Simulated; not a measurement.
# Ga4Te4Cl4, r2SCAN: a self-consistent calculation at fixed positions

Program: an electronic-structure code (development build), plane waves with its own PAW datasets. The cell is a crystal's, with a point defect. It was generated, and needn't be a real material.

## Input

Lengths are in Å, energies in eV and positions fractional. Keys for the starting density, mixing and convergence are left out.

```yaml
crystal:
  lattice:
    - [5.917377, 0.021701, 0.055634]
    - [0.053644, 14.53805, -0.020112]
    - [0.038807, -0.005675, 4.060368]
  atoms:
    - { symbol: Ga, position: [0.033277, 0.323784, 0.969423] }
    - { symbol: Te, position: [0.958009, 0.701396, 0.019571] }
    - { symbol: Ga, position: [0.499884, 0.192857, 0.509318] }
    - { symbol: Ga, position: [0.468159, 0.823466, 0.511802] }
    - { symbol: Cl, position: [0.271088, 0.427012, 0.032383] }
    - { symbol: Cl, position: [0.740797, 0.561943, 0.993699] }
    - { symbol: Cl, position: [0.738803, 0.071595, 0.508036] }
    - { symbol: Cl, position: [0.231916, 0.933526, 0.475634] }
    - { symbol: Te, position: [0.239707, 0.158709, 0.983217] }
    - { symbol: Te, position: [0.744657, 0.843352, 0.00159] }
    - { symbol: Te, position: [0.755618, 0.340033, 0.481025] }
    - { symbol: Ga, position: [0.262983, 0.643735, 0.486916] }
kpoints:
  mp_grid: { grid: [3, 2, 5], shift: [0.0, 0.0, 0.0] }
magnetization:
  spin_polarized: true
scf:
  occupations: { method: fermi_dirac }
hamiltonian:
  pseudopotentials: { kind: paw }
  xc: r2scan
total_charge: 1
basis:
  ecutwfc: 500
```

## Result

- Free energy: -47485.2782 eV per cell, -3957.1065 eV per atom (its zero depends on the PAW datasets)
- Energy extrapolated to zero smearing: -47485.2420 eV per cell
- Valence electrons: 143
- k-points at the start of the run: 16
- Spin: collinear
- Total spin moment of the cell: about 0.8 μB

Electrons near each atom are the smooth valence density's integral over a sphere (radii in Å: Ga 1.40, Te 1.40, Cl 1.28). The spheres may overlap, only waves up to 11 Å⁻¹ are summed, and the values aren't ionic charges. The spin moments are the program's own, from other spheres that don't overlap.

| Atom | Electrons | Spin moment, μB |
|---|---|---|
| Ga 1 | 12.23 | 0.00 |
| Te 2 | 14.22 | 0.01 |
| Ga 3 | 12.10 | 0.00 |
| Ga 4 | 12.12 | 0.06 |
| Cl 5 | 6.28 | 0.01 |
| Cl 6 | 6.13 | 0.02 |
| Cl 7 | 6.20 | 0.00 |
| Cl 8 | 6.23 | 0.05 |
| Te 9 | 14.13 | 0.01 |
| Te 10 | 14.24 | 0.04 |
| Te 11 | 14.16 | 0.01 |
| Ga 12 | 11.61 | 0.13 |

Long-wave Fourier components of the smooth valence density, as its integral over the cell times exp(-iG·r), in electrons:

| h k l | d, Å | Re | Im |
|---|---|---|---|
| 0 1 0 | 14.538 | 0.59 | -1.10 |
| 0 2 0 | 7.269 | -38.9 | 4.78 |
| 1 0 0 | 5.917 | 0.63 | 1.01 |
| 1 1 0 | 5.494 | -21.2 | 0.12 |
| 1 -1 0 | 5.466 | -10.6 | -2.52 |
| 0 3 0 | 4.846 | -2.33 | 0.24 |
| 1 2 0 | 4.605 | -25.2 | -1.25 |
| 1 -2 0 | 4.572 | 20.8 | -2.91 |
| 0 0 1 | 4.060 | 1.98 | -0.45 |
| 0 1 -1 | 3.913 | -11.3 | 1.23 |
| 0 1 1 | 3.907 | -4.40 | 5.55 |
| 1 3 0 | 3.763 | 39.9 | -4.06 |
| 1 -3 0 | 3.735 | 32.1 | 9.87 |
| 0 4 0 | 3.634 | -33.2 | -2.60 |

This state isn't known to be the ground state.
